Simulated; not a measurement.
# O4Tl2Mn2, r2SCAN +U: a self-consistent calculation at fixed positions

Program: an electronic-structure code (development build), plane waves with its own PAW datasets. The cell is a known structure type with other elements put in, at an estimated volume. It was generated, and needn't be a real material.

## Input

Lengths are in Å, energies in eV and positions fractional. Keys for the starting density, mixing and convergence are left out.

```yaml
crystal:
  lattice:
    - [2.73974321, 4.74537084, 0.0]
    - [-2.73974321, 4.74537084, 0.0]
    - [-2.73974321, 1.58178724, 4.70833276]
  atoms:
    - { symbol: O, position: [0.5, 0.5, 0.0] }
    - { symbol: O, position: [0.0, 0.5, 0.0] }
    - { symbol: O, position: [0.5, 0.0, 0.0] }
    - { symbol: O, position: [0.5, 0.0, 0.5] }
    - { symbol: Tl, position: [0.123, 0.754, 0.369] }
    - { symbol: Tl, position: [0.877, 0.246, 0.631] }
    - { symbol: Mn, position: [0.381, 0.238, 0.143], spin: 4.5 }
    - { symbol: Mn, position: [0.619, 0.762, 0.857], spin: 4.5 }
kpoints:
  mp_grid: { grid: [4, 5, 4], shift: [0.5, 0.5, 0.0] }
magnetization:
  spin_polarized: true
  magnetic_field: -183.99
scf:
  occupations: { method: fermi_dirac }
hamiltonian:
  pseudopotentials: { kind: paw }
  xc: r2scan
  hubbard:
    projectors: all-electron-ortho-atomic
    sites: [{ species: Mn, l: d, u: 3.62, j: 0.7 }]
basis:
  ecutwfc: 500
```

## Result

- Free energy: -32994.3128 eV per cell, -4124.2891 eV per atom (its zero depends on the PAW datasets)
- Energy extrapolated to zero smearing: -32994.2705 eV per cell
- Valence electrons: 80
- k-points at the start of the run: 40
- Spin: collinear
- Total spin moment of the cell: about -7.5 μB

Electrons near each atom are the smooth valence density's integral over a sphere (radii in Å: O 0.95, Tl 1.40, Mn 1.40). The spheres may overlap, only waves up to 11 Å⁻¹ are summed, and the values aren't ionic charges. The spin moments are the program's own, from other spheres that don't overlap.

| Atom | Electrons | Spin moment, μB |
|---|---|---|
| O 1 | 5.87 | 0.01 |
| O 2 | 5.87 | 0.01 |
| O 3 | 5.87 | 0.01 |
| O 4 | 5.94 | 0.02 |
| Tl 5 | 11.16 | -0.03 |
| Tl 6 | 11.16 | -0.03 |
| Mn 7 | 17.02 | -2.90 |
| Mn 8 | 17.02 | -2.90 |

Long-wave Fourier components of the smooth valence density, as its integral over the cell times exp(-iG·r), in electrons:

| h k l | d, Å | Re | Im |
|---|---|---|---|
| 0 0 1 | 4.708 | 13.3 | 0.00 |
| 1 0 0 | 4.498 | -15.2 | 0.00 |
| 1 1 0 | 4.498 | -15.2 | 0.00 |
| 0 1 1 | 4.498 | -15.2 | 0.00 |
| 1 1 1 | 3.939 | 2.17 | 0.00 |
| 1 0 -1 | 3.939 | 2.17 | 0.00 |
| 0 1 0 | 3.939 | 2.17 | 0.00 |
| 0 1 2 | 2.833 | -32.5 | 0.00 |
| 1 0 1 | 2.833 | -32.5 | 0.00 |
| 1 1 -1 | 2.833 | -32.5 | 0.00 |
| 2 1 0 | 2.740 | 31.8 | 0.00 |
| 1 2 1 | 2.740 | 31.8 | 0.00 |
| 1 -1 -1 | 2.740 | 31.8 | 0.00 |
| 1 0 -2 | 2.427 | -0.99 | 0.00 |

This state isn't known to be the ground state.
